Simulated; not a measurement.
# O6Se2Ag6N2, a composed functional: a self-consistent calculation at fixed positions

Program: an electronic-structure code (development build), plane waves with its own PAW datasets. The cell is a known structure type with other elements put in, at an estimated volume, with no exact symmetry. It was generated, and needn't be a real material.

## Input

Lengths are in Å, energies in eV and positions fractional. Keys for the starting density, mixing and convergence are left out.

```yaml
crystal:
  lattice:
    - [4.2325899, 2.44801005, 3.78822429]
    - [-4.23865801, 2.44695972, 3.79567435]
    - [-0.00394427, -4.89902693, 3.79456355]
  atoms:
    - { symbol: O, position: [0.182173, 0.150364, 0.837106] }
    - { symbol: O, position: [0.850582, 0.209037, 0.130849] }
    - { symbol: O, position: [0.141067, 0.843397, 0.193687] }
    - { symbol: O, position: [0.362642, 0.596122, 0.678097] }
    - { symbol: O, position: [0.634142, 0.688172, 0.347844] }
    - { symbol: O, position: [0.703744, 0.336171, 0.673688] }
    - { symbol: Se, position: [0.018637, 0.99867, 0.024167] }
    - { symbol: Se, position: [0.502079, 0.498393, 0.501835] }
    - { symbol: Ag, position: [0.978861, 0.836451, 0.545591] }
    - { symbol: Ag, position: [0.493656, 0.967877, 0.840466] }
    - { symbol: Ag, position: [0.81061, 0.547034, 0.96538] }
    - { symbol: Ag, position: [0.01703, 0.339112, 0.50412] }
    - { symbol: Ag, position: [0.340757, 0.498438, 0.037643] }
    - { symbol: Ag, position: [0.474595, 0.02275, 0.310528] }
    - { symbol: "N", position: [0.858437, 0.857593, 0.833514] }
    - { symbol: "N", position: [0.346577, 0.344264, 0.330425] }
kpoints:
  mp_grid: { grid: [3, 3, 3], shift: [0.0, 0.5, 0.5] }
magnetization:
  spin_polarized: false
scf:
  occupations: { method: fermi_dirac, width: 0.0179 }
  lower_state_search: "off"
hamiltonian:
  pseudopotentials: { kind: paw }
  xc: { exchange: { rpbe: 0.16, pbe: 0.84 }, correlation: pbe }
basis:
  ecutwfc: 420
```

## Result

- Free energy: -60648.1016 eV per cell, -3790.5064 eV per atom (its zero depends on the PAW datasets)
- Energy extrapolated to zero smearing: -60648.1016 eV per cell
- Valence electrons: 192
- k-points at the start of the run: 14
- Spin: not polarised

Electrons near each atom are the smooth valence density's integral over a sphere (radii in Å: O 0.95, Se 1.40, Ag 1.40, N 1.02). The spheres may overlap, only waves up to 11 Å⁻¹ are summed, and the values aren't ionic charges.

| Atom | Electrons |
|---|---|
| O 1 | 5.65 |
| O 2 | 5.64 |
| O 3 | 5.85 |
| O 4 | 6.04 |
| O 5 | 5.72 |
| O 6 | 5.57 |
| Se 7 | 17.29 |
| Se 8 | 17.78 |
| Ag 9 | 18.20 |
| Ag 10 | 17.96 |
| Ag 11 | 18.07 |
| Ag 12 | 18.00 |
| Ag 13 | 18.11 |
| Ag 14 | 18.02 |
| N 15 | 4.94 |
| N 16 | 4.93 |

Long-wave Fourier components of the smooth valence density, as its integral over the cell times exp(-iG·r), in electrons:

| h k l | d, Å | Re | Im |
|---|---|---|---|
| 0 0 1 | 6.174 | 3.01 | 2.38 |
| 0 1 0 | 6.170 | -1.56 | 3.82 |
| 1 0 0 | 6.162 | -2.50 | -2.66 |
| 0 1 1 | 4.501 | 3.39 | 2.26 |
| 1 1 0 | 4.497 | 2.92 | -4.91 |
| 1 0 1 | 4.494 | -7.89 | 5.99 |
| 1 0 -1 | 4.240 | 9.72 | -6.80 |
| 0 1 -1 | 4.240 | 14.6 | 6.86 |
| 1 -1 0 | 4.236 | 15.8 | -3.51 |
| 1 1 1 | 3.793 | 3.73 | -5.65 |
| 1 1 -1 | 3.495 | -2.78 | -2.35 |
| 1 -1 -1 | 3.495 | -1.95 | -4.50 |
| 1 -1 1 | 3.491 | 1.89 | -2.79 |
| 0 0 2 | 3.087 | 36.9 | 8.46 |

This state isn't known to be the ground state.
